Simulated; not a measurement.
# CoTb, r2SCAN: a self-consistent calculation at fixed positions

Program: an electronic-structure code (development build), plane waves with its own PAW datasets. The system is an isolated atom, molecule or cluster in a periodic box.

## Input

Lengths are in Å, energies in eV and positions fractional. Keys for the starting density, mixing and convergence are left out.

```yaml
crystal:
  lattice:
    - [14.288258, 0.0, 0.0]
    - [0.0, 11.80573, 0.0]
    - [0.0, 0.0, 11.237887]
  atoms:
    - { symbol: Co, position: [0.641827, 0.68796, 0.712411] }
    - { symbol: Tb, position: [0.476846, 0.870054, 0.750883] }
kpoints:
  mp_grid: { grid: [1, 1, 1], shift: [0.0, 0.0, 0.0] }
magnetization:
  spin_polarized: false
scf:
  occupations: { method: gaussian, width: 0.0307 }
  lower_state_search: standard
hamiltonian:
  pseudopotentials: { kind: paw }
  xc: r2scan
basis:
  ecutwfc: 500
```

## Result

- Free energy: -15073.7806 eV per cell, -7536.8903 eV per atom (its zero depends on the PAW datasets)
- Energy extrapolated to zero smearing: -15073.7600 eV per cell
- Valence electrons: 36
- k-points at the start of the run: 1
- Spin: not polarised

Electrons near each atom are the smooth valence density's integral over a sphere (radii in Å: Co 1.39, Tb 1.40). The spheres may overlap, only waves up to 11 Å⁻¹ are summed, and the values aren't ionic charges.

| Atom | Electrons |
|---|---|
| Co 1 | 15.90 |
| Tb 2 | 16.66 |

Long-wave Fourier components of the smooth valence density, as its integral over the cell times exp(-iG·r), in electrons:

| h k l | d, Å | Re | Im |
|---|---|---|---|
| 1 0 0 | 14.288 | -28.7 | 10.5 |
| 0 1 0 | 11.806 | 5.96 | 28.6 |
| 0 0 1 | 11.238 | -3.81 | 34.1 |
| 1 1 0 | 9.101 | -17.9 | -28.8 |
| 1 -1 0 | 9.101 | 2.14 | 15.7 |
| 1 0 1 | 8.833 | -7.57 | -30.3 |
| 1 0 -1 | 8.833 | 12.2 | 24.3 |
| 0 1 1 | 8.140 | -25.7 | 2.29 |
| 0 1 -1 | 8.140 | 28.7 | -9.21 |
| 2 0 0 | 7.144 | 12.8 | -11.0 |
| 1 1 1 | 7.073 | 29.2 | -13.9 |
| 1 1 -1 | 7.073 | -25.7 | 20.3 |
| 1 -1 1 | 7.073 | -18.6 | 0.84 |
| 1 -1 -1 | 7.073 | 11.3 | -2.93 |

This state isn't known to be the ground state.
